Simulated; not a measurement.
# Cu2Cl2O2, a composed functional: a self-consistent calculation at fixed positions

Program: an electronic-structure code (development build), plane waves with its own PAW datasets. The cell is a known structure type with other elements put in, at an estimated volume. It was generated, and needn't be a real material.

## Input

Lengths are in Å, energies in eV and positions fractional. Keys for the starting density, mixing and convergence are left out.

```yaml
crystal:
  lattice:
    - [3.803807, 0.0, 0.0]
    - [0.0, 3.392313, 0.0]
    - [0.0, 0.0, 8.059253]
  atoms:
    - { symbol: Cu, position: [0.0, 0.5, 0.122], spin: 1.0 }
    - { symbol: Cu, position: [0.5, 0.0, 0.878], spin: 1.0 }
    - { symbol: Cl, position: [0.0, 0.0, 0.32] }
    - { symbol: Cl, position: [0.5, 0.5, 0.68] }
    - { symbol: O, position: [0.0, 0.0, 0.935] }
    - { symbol: O, position: [0.5, 0.5, 0.065] }
kpoints:
  mp_grid: { grid: [5, 5, 3], shift: [0, 0, 0] }
magnetization:
  spin_polarized: true
scf:
  occupations: { method: fermi_dirac }
hamiltonian:
  pseudopotentials: { kind: paw }
  xc: { exchange: pbesol, correlation: pbesol, exx: { coeff: 0.116 } }
basis:
  ecutwfc: 420
```

## Result

- Free energy: -16432.8878 eV per cell, -2738.8146 eV per atom (its zero depends on the PAW datasets)
- Energy extrapolated to zero smearing: -16432.8716 eV per cell
- Valence electrons: 64
- k-points at the start of the run: 18
- Spin: collinear
- Total spin moment of the cell: about 4.0 μB

Electrons near each atom are the smooth valence density's integral over a sphere (radii in Å: Cu 1.40, Cl 1.28, O 0.95). The spheres may overlap, only waves up to 11 Å⁻¹ are summed, and the values aren't ionic charges. The spin moments are the program's own, from other spheres that don't overlap.

| Atom | Electrons | Spin moment, μB |
|---|---|---|
| Cu 1 | 18.71 | 0.84 |
| Cu 2 | 18.71 | 0.84 |
| Cl 3 | 6.14 | 0.30 |
| Cl 4 | 6.14 | 0.30 |
| O 5 | 5.49 | 0.74 |
| O 6 | 5.49 | 0.74 |

Long-wave Fourier components of the smooth valence density, as its integral over the cell times exp(-iG·r), in electrons:

| h k l | d, Å | Re | Im |
|---|---|---|---|
| 0 0 1 | 8.059 | 31.2 | 0.00 |
| 0 0 2 | 4.030 | 2.01 | 0.00 |
| 1 0 1 | 3.440 | 0.00 | -24.6 |
| 1 0 -1 | 3.440 | 0.00 | 24.6 |
| 0 1 1 | 3.127 | 0.00 | 17.2 |
| 0 1 -1 | 3.127 | 0.00 | -17.2 |
| 1 0 2 | 2.766 | 0.00 | -17.1 |
| 1 0 -2 | 2.766 | 0.00 | 17.1 |
| 0 0 3 | 2.686 | -9.83 | 0.00 |
| 0 1 2 | 2.595 | 0.00 | 36.7 |
| 0 1 -2 | 2.595 | 0.00 | -36.7 |
| 1 1 0 | 2.532 | -13.6 | 0.00 |
| 1 -1 0 | 2.532 | -13.6 | 0.00 |
| 1 1 1 | 2.415 | -13.7 | 0.00 |

This state isn't known to be the ground state.
